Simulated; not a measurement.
# INaF6, a composed functional: a self-consistent calculation at fixed positions

Program: an electronic-structure code (development build), plane waves with its own PAW datasets. The cell is a known structure type with other elements put in, then strained and with its atoms displaced. It was generated, and needn't be a real material.

## Input

Lengths are in Å, energies in eV and positions fractional. Keys for the starting density, mixing and convergence are left out.

```yaml
crystal:
  lattice:
    - [5.604919, 0.13069, 0.045401]
    - [-2.689278, 4.792576, -0.178423]
    - [-0.033496, -3.404787, 5.216396]
  atoms:
    - { symbol: I, position: [0.001307, 0.992699, 0.996878] }
    - { symbol: Na, position: [0.503689, 0.008651, 0.507546] }
    - { symbol: F, position: [0.398901, 0.210038, 0.239899] }
    - { symbol: F, position: [0.027186, 0.423638, 0.244706] }
    - { symbol: F, position: [0.818039, 0.845221, 0.236457] }
    - { symbol: F, position: [0.600484, 0.790126, 0.759094] }
    - { symbol: F, position: [0.972971, 0.573495, 0.758856] }
    - { symbol: F, position: [0.184201, 0.14787, 0.761653] }
kpoints:
  mp_grid: { grid: [4, 5, 4], shift: [0.5, 0.5, 0.5] }
magnetization:
  spin_polarized: false
scf:
  occupations: { method: fermi_dirac, width: 0.1146 }
  lower_state_search: "off"
hamiltonian:
  pseudopotentials: { kind: paw }
  xc: { exchange: { slater: 0.45, b88: 0.55 }, correlation: pbe }
basis:
  ecutwfc: 420
```

## Result

- Free energy: -13688.4532 eV per cell, -1711.0567 eV per atom (its zero depends on the PAW datasets)
- Energy extrapolated to zero smearing: -13688.4532 eV per cell
- Valence electrons: 68
- k-points at the start of the run: 40
- Spin: not polarised

Electrons near each atom are the smooth valence density's integral over a sphere (radii in Å: I 1.40, Na 1.40, F 0.96). The spheres may overlap, only waves up to 11 Å⁻¹ are summed, and the values aren't ionic charges.

| Atom | Electrons |
|---|---|
| I 1 | 15.14 |
| Na 2 | 8.12 |
| F 3 | 6.63 |
| F 4 | 6.66 |
| F 5 | 6.62 |
| F 6 | 6.62 |
| F 7 | 6.69 |
| F 8 | 6.62 |

Long-wave Fourier components of the smooth valence density, as its integral over the cell times exp(-iG·r), in electrons:

| h k l | d, Å | Re | Im |
|---|---|---|---|
| 0 0 1 | 5.104 | 7.93 | 0.60 |
| 0 1 -1 | 4.709 | 13.3 | 0.26 |
| 1 0 0 | 4.688 | 12.7 | 0.01 |
| 1 -1 0 | 4.479 | 12.0 | -1.13 |
| 1 0 -1 | 4.190 | 17.9 | 0.04 |
| 1 -1 1 | 4.127 | 18.4 | -0.79 |
| 0 1 0 | 3.979 | 18.3 | 0.19 |
| 0 1 -2 | 3.104 | 17.8 | 0.59 |
| 1 0 1 | 3.004 | 18.3 | -0.40 |
| 1 -1 -1 | 2.914 | 18.2 | -0.17 |
| 1 1 -1 | 2.858 | 1.87 | -0.05 |
| 2 -1 0 | 2.800 | 1.91 | -0.57 |
| 1 -2 1 | 2.743 | 1.98 | 0.09 |
| 1 -1 2 | 2.632 | -3.30 | 0.12 |

This state isn't known to be the ground state.
